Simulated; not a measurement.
# PPr, r2SCAN: a self-consistent calculation at fixed positions

Program: an electronic-structure code (development build), plane waves with its own PAW datasets. The cell is strained, with displaced atoms. It was generated, and needn't be a real material.

## Input

Lengths are in Å, energies in eV and positions fractional. Keys for the starting density, mixing and convergence are left out.

```yaml
crystal:
  lattice:
    - [0.00049, 2.909805, 2.892059]
    - [2.897879, -0.019051, 2.911599]
    - [2.904348, 2.935814, -0.02552]
  atoms:
    - { symbol: P, position: [0.997951, 0.028135, 0.969524], spin: 0.0 }
    - { symbol: Pr, position: [0.518152, 0.515135, 0.520748], spin: 2.0 }
kpoints:
  mp_grid: { grid: [5, 5, 5], shift: [0.5, 0.5, 0.0] }
magnetization:
  spin_polarized: true
scf:
  occupations: { method: fermi_dirac }
hamiltonian:
  pseudopotentials: { kind: paw }
  xc: r2scan
basis:
  ecutwfc: 500
```

## Result

- Free energy: -7711.2574 eV per cell, -3855.6287 eV per atom (its zero depends on the PAW datasets)
- Energy extrapolated to zero smearing: -7711.2496 eV per cell
- Valence electrons: 18
- k-points at the start of the run: 63
- Spin: collinear
- Total spin moment of the cell: about 2.0 μB

Electrons near each atom are the smooth valence density's integral over a sphere (radii in Å: P 1.39, Pr 1.40). The spheres may overlap, only waves up to 11 Å⁻¹ are summed, and the values aren't ionic charges. The spin moments are the program's own, from other spheres that don't overlap.

| Atom | Electrons | Spin moment, μB |
|---|---|---|
| P 1 | 4.67 | -0.07 |
| Pr 2 | 10.43 | 1.96 |

Long-wave Fourier components of the smooth valence density, as the integral over the cell of the density times exp(-iG·r), in electrons:

| h k l | d, Å | Re | Im |
|---|---|---|---|
| 0 0 1 | 3.389 | -4.15 | 1.33 |
| 0 1 0 | 3.379 | -4.19 | 0.20 |
| 1 1 1 | 3.350 | -3.76 | 2.24 |
| 1 0 0 | 3.349 | -4.09 | 0.78 |
| 1 0 1 | 2.932 | 6.98 | -0.91 |
| 1 1 0 | 2.914 | 6.99 | -1.40 |
| 0 1 1 | 2.901 | 6.93 | -1.14 |
| 0 1 -1 | 2.083 | 3.10 | -0.05 |
| 1 1 2 | 2.065 | 2.72 | -1.13 |
| 1 -1 0 | 2.060 | 2.99 | 0.01 |
| 1 0 -1 | 2.058 | 2.99 | -0.02 |
| 1 2 1 | 2.054 | 2.75 | -1.16 |
| 2 1 1 | 2.051 | 2.69 | -1.13 |
| 1 0 2 | 1.774 | -1.52 | 0.59 |

A later search on this cell and these settings reached a state 1.1 meV per atom lower, so the state above isn't the ground state. An open f shell has many self-consistent states, and a run often ends in a higher one.
